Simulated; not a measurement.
# Sb2La6Os, a composed functional: a self-consistent calculation at fixed positions

Program: an electronic-structure code (development build), plane waves with its own PAW datasets. The cell is a known structure type with other elements put in, then strained and with its atoms displaced. It was generated, and needn't be a real material.

## Input

Lengths are in Å, energies in eV and positions fractional. Keys for the starting density, mixing and convergence are left out.

```yaml
crystal:
  lattice:
    - [8.715162, 0.000282, -0.003934]
    - [-4.357337, 7.54104, -0.012293]
    - [-0.002014, -0.008432, 4.413915]
  atoms:
    - { symbol: Sb, position: [0.331327, 0.683815, 0.012344] }
    - { symbol: Sb, position: [0.656578, 0.318973, 0.98121] }
    - { symbol: La, position: [0.6, 0.999353, 0.49835] }
    - { symbol: La, position: [0.415495, 0.412753, 0.496589] }
    - { symbol: La, position: [0.006806, 0.593477, 0.490879] }
    - { symbol: Os, position: [0.99635, 0.010405, 0.489606] }
    - { symbol: La, position: [0.223723, 0.001997, 0.994396] }
    - { symbol: La, position: [0.780487, 0.776088, 0.014854] }
    - { symbol: La, position: [0.003433, 0.237752, 0.006441] }
kpoints:
  mp_grid: { grid: [3, 3, 4], shift: [0.0, 0.0, 0.0] }
magnetization:
  spin_polarized: false
scf:
  occupations: { method: fermi_dirac }
  lower_state_search: "off"
hamiltonian:
  pseudopotentials: { kind: paw }
  xc: { exchange: slater, correlation: lda }
basis:
  ecutwfc: 420
```

## Result

- Free energy: -60252.2416 eV per cell, -6694.6935 eV per atom (its zero depends on the PAW datasets)
- Energy extrapolated to zero smearing: -60252.0407 eV per cell
- Valence electrons: 112
- k-points at the start of the run: 19
- Spin: not polarised

Electrons near each atom are the smooth valence density's integral over a sphere (radii in Å: Sb 1.40, La 1.40, Os 1.40). The spheres may overlap, only waves up to 11 Å⁻¹ are summed, and the values aren't ionic charges.

| Atom | Electrons |
|---|---|
| Sb 1 | 13.21 |
| Sb 2 | 13.20 |
| La 3 | 8.19 |
| La 4 | 8.17 |
| La 5 | 8.18 |
| Os 6 | 14.84 |
| La 7 | 8.33 |
| La 8 | 8.34 |
| La 9 | 8.34 |

Long-wave Fourier components of the smooth valence density, as its integral over the cell times exp(-iG·r), in electrons:

| h k l | d, Å | Re | Im |
|---|---|---|---|
| 1 0 0 | 7.546 | 6.71 | -0.09 |
| 1 -1 0 | 7.546 | 4.90 | 0.93 |
| 0 1 0 | 7.541 | 8.50 | -0.73 |
| 0 0 1 | 4.414 | 10.8 | -1.59 |
| 2 -1 0 | 4.358 | 21.7 | 1.46 |
| 1 1 0 | 4.355 | 22.8 | 2.84 |
| 1 -2 0 | 4.355 | 22.4 | 4.65 |
| 0 1 -1 | 3.816 | -11.4 | 1.03 |
| 1 0 -1 | 3.814 | -9.73 | 0.40 |
| 1 -1 1 | 3.812 | -10.1 | -3.16 |
| 1 -1 -1 | 3.808 | -14.3 | -0.71 |
| 1 0 1 | 3.805 | -11.9 | -2.62 |
| 0 1 1 | 3.803 | -6.84 | -0.04 |
| 2 0 0 | 3.773 | 6.57 | -1.10 |

This state isn't known to be the ground state.
